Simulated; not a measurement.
# In2P2, a composed functional: a self-consistent calculation at fixed positions

Program: an electronic-structure code (development build), plane waves with its own PAW datasets. The cell is a slab in vacuum. It was generated, and needn't be a real material.

## Input

Lengths are in Å, energies in eV and positions fractional. Keys for the starting density, mixing and convergence are left out.

```yaml
crystal:
  lattice:
    - [3.528973, 0.0, 0.0]
    - [1.717515, -7.875909, 0.0]
    - [0.0, 0.0, 13.313875]
  atoms:
    - { symbol: In, position: [0.996039, 0.902614, 0.073772] }
    - { symbol: In, position: [0.266315, 0.463825, 0.032052] }
    - { symbol: P, position: [0.618484, 0.744961, 0.182995] }
    - { symbol: P, position: [0.85292, 0.315234, 0.134376] }
kpoints:
  mp_grid: { grid: [5, 3, 1], shift: [0.5, 0.5, 0.0] }
magnetization:
  spin_polarized: false
scf:
  occupations: { method: gaussian, width: 0.1756 }
  lower_state_search: "off"
hamiltonian:
  pseudopotentials: { kind: paw }
  xc:
    exchange: { pbe: { weight: 1.0, kappa: 0.94, mu: 0.2342 } }
    correlation: lda
basis:
  ecutwfc: 420
```

## Result

- Free energy: -12883.5364 eV per cell, -3220.8841 eV per atom (its zero depends on the PAW datasets)
- Energy extrapolated to zero smearing: -12883.4943 eV per cell
- Valence electrons: 36
- k-points at the start of the run: 8
- Spin: not polarised

Electrons near each atom are the smooth valence density's integral over a sphere (radii in Å: In 1.40, P 1.39). The spheres may overlap, only waves up to 11 Å⁻¹ are summed, and the values aren't ionic charges.

| Atom | Electrons |
|---|---|
| In 1 | 11.39 |
| In 2 | 11.45 |
| P 3 | 4.15 |
| P 4 | 4.20 |

Long-wave Fourier components of the smooth valence density, as its integral over the cell times exp(-iG·r), in electrons:

| h k l | d, Å | Re | Im |
|---|---|---|---|
| 0 0 1 | 13.314 | 28.5 | -16.1 |
| 0 1 0 | 7.876 | -3.71 | 4.45 |
| 0 1 1 | 6.779 | -0.36 | 1.90 |
| 0 1 -1 | 6.779 | -7.01 | 3.09 |
| 0 0 2 | 6.657 | 14.0 | -20.6 |
| 0 1 2 | 5.084 | -0.73 | -1.90 |
| 0 1 -2 | 5.084 | -7.23 | 0.82 |
| 0 0 3 | 4.438 | 4.33 | -16.1 |
| 0 2 0 | 3.938 | 6.73 | 14.5 |
| 0 1 3 | 3.866 | -3.26 | -3.01 |
| 0 1 -3 | 3.866 | -6.74 | 0.37 |
| 0 2 1 | 3.776 | 14.2 | 13.3 |
| 0 2 -1 | 3.776 | 2.47 | 11.8 |
| 1 0 0 | 3.448 | 7.25 | -4.72 |

This state isn't known to be the ground state.
